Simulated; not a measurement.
# Pb, a composed functional: a self-consistent calculation at fixed positions

Program: an electronic-structure code (development build), plane waves with its own PAW datasets. The cell matches entry 2300256 of the Crystallography Open Database, at 1.041 times its volume per atom.

## Input

Lengths are in Å, energies in eV and positions fractional. Keys for the starting density, mixing and convergence are left out.

```yaml
crystal:
  lattice:
    - [0.0, 2.488637, 2.488637]
    - [0.0, -2.488637, 2.488637]
    - [2.488657, 2.488637, 0.0]
  atoms:
    - { symbol: Pb, position: [0.0, 0.0, 0.0] }
kpoints:
  mp_grid: { grid: [6, 6, 7], shift: [0.0, 0.0, 0.5] }
magnetization:
  spin_polarized: false
scf:
  occupations: { method: fermi_dirac }
  lower_state_search: "off"
hamiltonian:
  pseudopotentials: { kind: paw }
  xc: { exchange: { rpw86: 0.82, rpbe: 0.18 }, correlation: lyp }
basis:
  ecutwfc: 420
```

## Result

- Free energy: -11962.5537 eV per cell, -11962.5537 eV per atom (its zero depends on the PAW datasets)
- Energy extrapolated to zero smearing: -11962.5419 eV per cell
- Valence electrons: 14
- k-points at the start of the run: 76
- Spin: not polarised

Electrons near each atom are the smooth valence density's integral over a sphere (radii in Å: Pb 1.40). The spheres may overlap, only waves up to 11 Å⁻¹ are summed, and the values aren't ionic charges.

| Atom | Electrons |
|---|---|
| Pb 1 | 12.01 |

Long-wave Fourier components of the smooth valence density, as its integral over the cell times exp(-iG·r), in electrons:

| h k l | d, Å | Re | Im |
|---|---|---|---|
| 0 1 0 | 2.874 | 7.13 | 0.00 |
| 0 1 -1 | 2.874 | 7.13 | 0.00 |
| 1 0 0 | 2.874 | 7.13 | 0.00 |
| 1 0 1 | 2.874 | 7.13 | 0.00 |
| 0 0 1 | 2.489 | 5.95 | 0.00 |
| 1 1 0 | 2.489 | 5.96 | 0.00 |
| 1 -1 1 | 2.489 | 5.95 | 0.00 |
| 1 1 1 | 1.760 | 3.30 | 0.00 |
| 1 1 -1 | 1.760 | 3.30 | 0.00 |
| 1 -1 0 | 1.760 | 3.29 | 0.00 |
| 1 -1 2 | 1.760 | 3.29 | 0.00 |
| 0 2 -1 | 1.760 | 3.29 | 0.00 |
| 2 0 1 | 1.760 | 3.29 | 0.00 |
| 0 1 1 | 1.501 | 2.22 | 0.00 |

This state isn't known to be the ground state.
